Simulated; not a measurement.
# K2Sb2, a composed functional: a self-consistent calculation at fixed positions

Program: an electronic-structure code (development build), plane waves with its own PAW datasets. The cell is a known structure type with other elements put in, at an estimated volume. It was generated, and needn't be a real material.

## Input

Lengths are in Å, energies in eV and positions fractional. Keys for the starting density, mixing and convergence are left out.

```yaml
crystal:
  lattice:
    - [2.3629, 4.092657, 0.0]
    - [-2.3629, 4.092657, 0.0]
    - [0.0, 0.0, 7.193781]
  atoms:
    - { symbol: K, position: [0.3333, 0.3334, 0.25] }
    - { symbol: K, position: [0.6666, 0.6667, 0.75] }
    - { symbol: Sb, position: [0.0, 0.0, 0.0] }
    - { symbol: Sb, position: [0.0, 0.0, 0.5] }
kpoints:
  mp_grid: { grid: [5, 5, 3], shift: [0.0, 0.0, 0.0] }
magnetization:
  spin_polarized: false
scf:
  occupations: { method: fermi_dirac }
  lower_state_search: "off"
hamiltonian:
  pseudopotentials: { kind: paw }
  xc: { exchange: r2scan, correlation: pbe }
basis:
  ecutwfc: 500
```

## Result

- Free energy: -16081.7939 eV per cell, -4020.4485 eV per atom (its zero depends on the PAW datasets)
- Energy extrapolated to zero smearing: -16081.7099 eV per cell
- Valence electrons: 48
- k-points at the start of the run: 18
- Spin: not polarised

Electrons near each atom are the smooth valence density's integral over a sphere (radii in Å: K 1.40, Sb 1.40). The spheres may overlap, only waves up to 11 Å⁻¹ are summed, and the values aren't ionic charges.

| Atom | Electrons |
|---|---|
| K 1 | 7.93 |
| K 2 | 7.93 |
| Sb 3 | 13.00 |
| Sb 4 | 13.00 |

Long-wave Fourier components of the smooth valence density, as its integral over the cell times exp(-iG·r), in electrons:

| h k l | d, Å | Re | Im |
|---|---|---|---|
| 0 1 0 | 4.093 | 15.6 | 0.00 |
| 1 0 0 | 4.093 | 15.6 | 0.00 |
| 1 1 0 | 4.093 | 15.6 | 0.00 |
| 0 0 2 | 3.597 | 8.88 | 0.00 |
| 0 1 1 | 3.557 | -10.0 | 0.00 |
| 0 1 -1 | 3.557 | 10.0 | 0.00 |
| 1 0 1 | 3.557 | -10.0 | 0.00 |
| 1 0 -1 | 3.557 | 10.0 | 0.00 |
| 1 1 1 | 3.557 | 10.0 | 0.00 |
| 1 1 -1 | 3.557 | -10.0 | 0.00 |
| 0 1 2 | 2.702 | 20.7 | 0.00 |
| 0 1 -2 | 2.702 | 20.7 | 0.00 |
| 1 0 2 | 2.702 | 20.7 | 0.00 |
| 1 0 -2 | 2.702 | 20.7 | 0.00 |

This state isn't known to be the ground state.
